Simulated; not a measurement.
# InF3, r2SCAN: a self-consistent calculation at fixed positions

Program: an electronic-structure code (development build), plane waves with its own PAW datasets. The system is an isolated atom, molecule or cluster in a periodic box.

## Input

Lengths are in Å, energies in eV and positions fractional. Keys for the starting density, mixing and convergence are left out.

```yaml
crystal:
  lattice:
    - [11.33245, 0.0, 0.0]
    - [0.0, 12.799321, 0.0]
    - [0.0, 0.0, 13.230911]
  atoms:
    - { symbol: In, position: [0.453660755, 0.517471768, 0.499399814] }
    - { symbol: F, position: [0.546339245, 0.401668801, 0.492630408] }
    - { symbol: F, position: [0.481047376, 0.598331199, 0.388566448] }
    - { symbol: F, position: [0.50035291, 0.593922308, 0.611433552] }
kpoints:
  mp_grid: { grid: [1, 1, 1], shift: [0.0, 0.0, 0.0] }
magnetization:
  spin_polarized: false
scf:
  occupations: { method: cold, width: 0.0957 }
  lower_state_search: "off"
hamiltonian:
  pseudopotentials: { kind: paw }
  xc: r2scan
basis:
  ecutwfc: 500
```

## Result

- Free energy: -8039.1527 eV per cell, -2009.7882 eV per atom (its zero depends on the PAW datasets)
- Energy extrapolated to zero smearing: -8039.1527 eV per cell
- Valence electrons: 34
- k-points at the start of the run: 1
- Spin: not polarised

Electrons near each atom are the smooth valence density's integral over a sphere (radii in Å: In 1.40, F 0.96). The spheres may overlap, only waves up to 11 Å⁻¹ are summed, and the values aren't ionic charges.

| Atom | Electrons |
|---|---|
| In 1 | 12.35 |
| F 2 | 6.77 |
| F 3 | 6.77 |
| F 4 | 6.75 |

Long-wave Fourier components of the smooth valence density, as its integral over the cell times exp(-iG·r), in electrons:

| h k l | d, Å | Re | Im |
|---|---|---|---|
| 0 0 1 | 13.231 | -29.9 | -0.38 |
| 0 1 0 | 12.799 | -29.3 | 5.32 |
| 1 0 0 | 11.332 | -32.3 | -1.99 |
| 0 1 1 | 9.199 | 25.8 | -3.07 |
| 0 1 -1 | 9.199 | 26.0 | -3.54 |
| 1 0 1 | 8.607 | 27.8 | 2.04 |
| 1 0 -1 | 8.607 | 28.8 | 1.41 |
| 1 1 0 | 8.485 | 29.8 | -3.16 |
| 1 -1 0 | 8.485 | 25.8 | 7.40 |
| 1 1 1 | 7.142 | -25.9 | 0.85 |
| 1 1 -1 | 7.142 | -26.9 | 1.98 |
| 1 -1 1 | 7.142 | -22.4 | -5.04 |
| 1 -1 -1 | 7.142 | -22.9 | -5.40 |
| 0 0 2 | 6.615 | 19.8 | 0.72 |

This state isn't known to be the ground state.
